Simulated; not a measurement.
# Ir10Ce2, PBE: a self-consistent calculation at fixed positions

Program: an electronic-structure code (development build), plane waves with its own PAW datasets. The cell matches entry 1524079 of the Crystallography Open Database, at 1.048 times its volume per atom.

## Input

Lengths are in Å, energies in eV and positions fractional. Keys for the starting density, mixing and convergence are left out.

```yaml
crystal:
  lattice:
    - [2.68237088, 4.64600653, 0.0]
    - [-2.68237088, 4.64600653, 4.3957975]
    - [5.36474177, 0.0, 4.3957975]
  atoms:
    - { symbol: Ir, position: [0.0, 0.6667, 0.3333], spin: 1.0 }
    - { symbol: Ir, position: [0.5, 0.1667, 0.8333], spin: 1.0 }
    - { symbol: Ir, position: [0.49995, 0.83335, 0.16665], spin: 1.0 }
    - { symbol: Ir, position: [0.99995, 0.33335, 0.66665], spin: 1.0 }
    - { symbol: Ce, position: [0.0, 0.0, 0.0], spin: 1.0 }
    - { symbol: Ce, position: [0.5, 0.5, 0.5], spin: 1.0 }
    - { symbol: Ir, position: [0.0, 0.0, 0.5], spin: 1.0 }
    - { symbol: Ir, position: [0.5, 0.5, 0.0], spin: 1.0 }
    - { symbol: Ir, position: [0.25, 0.25, 0.25], spin: 1.0 }
    - { symbol: Ir, position: [0.75, 0.75, 0.75], spin: 1.0 }
    - { symbol: Ir, position: [0.0, 0.5, 0.0], spin: 1.0 }
    - { symbol: Ir, position: [0.5, 0.0, 0.5], spin: 1.0 }
kpoints:
  mp_grid: { grid: [4, 3, 3], shift: [0.5, 0.0, 0.0] }
magnetization:
  spin_polarized: true
scf:
  occupations: { method: cold, width: 0.0262 }
hamiltonian:
  pseudopotentials: { kind: paw }
  xc: pbe
basis:
  ecutwfc: 420
```

## Result

- Free energy: -132508.2114 eV per cell, -11042.3510 eV per atom (its zero depends on the PAW datasets)
- Energy extrapolated to zero smearing: -132508.2112 eV per cell
- Valence electrons: 194
- k-points at the start of the run: 18
- Spin: collinear, with every site's spin moment under 0.01 μB

Electrons near each atom are the smooth valence density's integral over a sphere (radii in Å: Ir 1.40, Ce 1.40). The spheres may overlap, only waves up to 11 Å⁻¹ are summed, and the values aren't ionic charges.

| Atom | Electrons |
|---|---|
| Ir 1 | 16.04 |
| Ir 2 | 16.04 |
| Ir 3 | 16.04 |
| Ir 4 | 16.04 |
| Ce 5 | 9.28 |
| Ce 6 | 9.28 |
| Ir 7 | 16.07 |
| Ir 8 | 16.07 |
| Ir 9 | 16.07 |
| Ir 10 | 16.07 |
| Ir 11 | 16.07 |
| Ir 12 | 16.07 |

Long-wave Fourier components of the smooth valence density, as its integral over the cell times exp(-iG·r), in electrons:

| h k l | d, Å | Re | Im |
|---|---|---|---|
| 1 1 0 | 4.646 | -38.1 | 0.00 |
| 0 1 -1 | 4.646 | -38.1 | 0.01 |
| 1 0 1 | 4.646 | -38.1 | -0.01 |
| 0 1 1 | 4.396 | -11.2 | 0.00 |
| 1 0 -1 | 3.193 | 9.95 | 0.00 |
| 1 2 1 | 3.193 | 9.94 | 0.00 |
| 0 0 2 | 3.193 | 9.94 | -0.01 |
| 0 2 0 | 3.193 | 9.94 | 0.01 |
| 1 1 2 | 3.193 | 9.93 | -0.01 |
| 1 -1 0 | 3.193 | 9.94 | -0.01 |
| 1 2 -1 | 2.682 | 24.4 | -0.01 |
| 2 1 1 | 2.682 | 24.4 | 0.01 |
| 1 -1 2 | 2.682 | 24.4 | 0.02 |
| 2 2 0 | 2.323 | 33.8 | 0.00 |

This state isn't known to be the ground state. An open f shell has many self-consistent states, and a run often ends in a higher one.
